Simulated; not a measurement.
# Ag6K2Se4, r2SCAN: a self-consistent calculation at fixed positions

Program: an electronic-structure code (development build), plane waves with its own PAW datasets. The cell is strained, with displaced atoms. It was generated, and needn't be a real material.

## Input

Lengths are in Å, energies in eV and positions fractional. Keys for the starting density, mixing and convergence are left out.

```yaml
crystal:
  lattice:
    - [-0.082099, 4.482473, 0.014203]
    - [8.373091, -2.396764, -0.002083]
    - [3.785266, -0.096347, -7.863727]
  atoms:
    - { symbol: Ag, position: [0.710034, 0.388089, 0.555665] }
    - { symbol: Ag, position: [0.298885, 0.610401, 0.455327] }
    - { symbol: K, position: [0.155919, 0.291197, 0.94902] }
    - { symbol: K, position: [0.901942, 0.714484, 0.06772] }
    - { symbol: Ag, position: [0.596976, 0.198013, 0.358777] }
    - { symbol: Ag, position: [0.406447, 0.79365, 0.661326] }
    - { symbol: Se, position: [0.50873, 0.032258, 0.772815] }
    - { symbol: Se, position: [0.492312, 0.973066, 0.227919] }
    - { symbol: Se, position: [0.200194, 0.415305, 0.278617] }
    - { symbol: Se, position: [0.773997, 0.60326, 0.715196] }
    - { symbol: Ag, position: [0.036446, 0.087672, 0.607201] }
    - { symbol: Ag, position: [0.988757, 0.897108, 0.39785] }
kpoints:
  mp_grid: { grid: [4, 3, 3], shift: [0.0, 0.5, 0.5] }
magnetization:
  spin_polarized: false
scf:
  occupations: { method: fermi_dirac, width: 0.1307 }
  lower_state_search: "off"
hamiltonian:
  pseudopotentials: { kind: paw }
  xc: r2scan
basis:
  ecutwfc: 500
```

## Result

- Free energy: -70626.8427 eV per cell, -5885.5702 eV per atom (its zero depends on the PAW datasets)
- Energy extrapolated to zero smearing: -70626.8325 eV per cell
- Valence electrons: 196
- k-points at the start of the run: 19
- Spin: not polarised

Electrons near each atom are the smooth valence density's integral over a sphere (radii in Å: Ag 1.40, K 1.40, Se 1.40). The spheres may overlap, only waves up to 11 Å⁻¹ are summed, and the values aren't ionic charges.

| Atom | Electrons |
|---|---|
| Ag 1 | 18.02 |
| Ag 2 | 18.03 |
| K 3 | 7.81 |
| K 4 | 7.83 |
| Ag 5 | 18.05 |
| Ag 6 | 18.11 |
| Se 7 | 15.09 |
| Se 8 | 15.09 |
| Se 9 | 14.99 |
| Se 10 | 15.04 |
| Ag 11 | 18.07 |
| Ag 12 | 18.08 |

Long-wave Fourier components of the smooth valence density, as its integral over the cell times exp(-iG·r), in electrons:

| h k l | d, Å | Re | Im |
|---|---|---|---|
| 0 0 1 | 7.866 | -69.3 | 1.97 |
| 0 1 0 | 7.507 | 13.4 | 2.56 |
| 0 1 1 | 7.208 | -11.3 | 0.05 |
| 0 1 -1 | 4.538 | 14.4 | -1.36 |
| 0 1 2 | 4.341 | -7.68 | -1.45 |
| 1 -1 0 | 4.329 | -19.3 | -2.41 |
| 1 0 0 | 4.258 | -14.9 | -2.97 |
| 0 2 1 | 4.159 | 16.4 | -0.42 |
| 1 -1 -1 | 4.022 | -3.60 | -2.03 |
| 1 0 1 | 3.942 | -12.9 | -5.16 |
| 0 0 2 | 3.933 | -16.9 | -2.42 |
| 0 2 0 | 3.754 | 13.6 | -1.69 |
| 0 2 2 | 3.604 | -27.3 | -0.73 |
| 1 -1 1 | 3.599 | 12.3 | 5.64 |

This state isn't known to be the ground state.
